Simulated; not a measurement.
# Cs2F8Br2, r2SCAN: a self-consistent calculation at fixed positions

Program: an electronic-structure code (development build), plane waves with its own PAW datasets. The cell is a known structure type with other elements put in, at an estimated volume. It was generated, and needn't be a real material.

## Input

Lengths are in Å, energies in eV and positions fractional. Keys for the starting density, mixing and convergence are left out.

```yaml
crystal:
  lattice:
    - [0.0, 6.419897, 0.0]
    - [6.419897, 0.0, 0.0]
    - [3.209949, 3.209949, -5.774786]
  atoms:
    - { symbol: Cs, position: [0.25, 0.25, 0.5] }
    - { symbol: Cs, position: [0.75, 0.75, 0.5] }
    - { symbol: F, position: [0.773, 0.273, 0.758] }
    - { symbol: F, position: [0.273, 0.469, 0.758] }
    - { symbol: F, position: [0.469, 0.969, 0.758] }
    - { symbol: F, position: [0.969, 0.773, 0.758] }
    - { symbol: F, position: [0.727, 0.531, 0.242] }
    - { symbol: F, position: [0.227, 0.727, 0.242] }
    - { symbol: F, position: [0.031, 0.227, 0.242] }
    - { symbol: F, position: [0.531, 0.031, 0.242] }
    - { symbol: Br, position: [0.5, 0.0, 0.0] }
    - { symbol: Br, position: [0.0, 0.5, 0.0] }
kpoints:
  mp_grid: { grid: [3, 3, 3], shift: [0.0, 0.0, 0.0] }
magnetization:
  spin_polarized: false
scf:
  occupations: { method: fermi_dirac, width: 0.0135 }
  lower_state_search: "off"
hamiltonian:
  pseudopotentials: { kind: paw }
  xc: r2scan
basis:
  ecutwfc: 500
```

## Result

- Free energy: -23432.7559 eV per cell, -1952.7297 eV per atom (its zero depends on the PAW datasets)
- Energy extrapolated to zero smearing: -23432.7559 eV per cell
- Valence electrons: 88
- k-points at the start of the run: 6
- Spin: not polarised

Electrons near each atom are the smooth valence density's integral over a sphere (radii in Å: Cs 1.40, F 0.96, Br 1.40). The spheres may overlap, only waves up to 11 Å⁻¹ are summed, and the values aren't ionic charges.

| Atom | Electrons |
|---|---|
| Cs 1 | 6.73 |
| Cs 2 | 6.73 |
| F 3 | 6.67 |
| F 4 | 6.67 |
| F 5 | 6.67 |
| F 6 | 6.67 |
| F 7 | 6.67 |
| F 8 | 6.67 |
| F 9 | 6.67 |
| F 10 | 6.67 |
| Br 11 | 6.25 |
| Br 12 | 6.25 |

Long-wave Fourier components of the smooth valence density, as the integral over the cell of the density times exp(-iG·r), in electrons:

| h k l | d, Å | Re | Im |
|---|---|---|---|
| 1 1 1 | 4.540 | -14.8 | 0.00 |
| 1 -1 0 | 4.540 | -14.8 | 0.00 |
| 1 -1 1 | 3.569 | -15.6 | 0.00 |
| 1 -1 -1 | 3.569 | -15.6 | 0.00 |
| 1 1 2 | 3.569 | -15.6 | 0.00 |
| 1 1 0 | 3.569 | -15.6 | 0.00 |
| 0 2 1 | 3.210 | -2.59 | 0.00 |
| 2 0 1 | 3.210 | -2.59 | 0.00 |
| 0 0 2 | 2.887 | -32.1 | 0.00 |
| 0 2 0 | 2.806 | -1.68 | 0.00 |
| 0 2 2 | 2.806 | -1.68 | 0.00 |
| 2 0 0 | 2.806 | -1.68 | 0.00 |
| 2 0 2 | 2.806 | -1.68 | 0.00 |
| 1 2 2 | 2.786 | 23.1 | 0.00 |

This state isn't known to be the ground state.
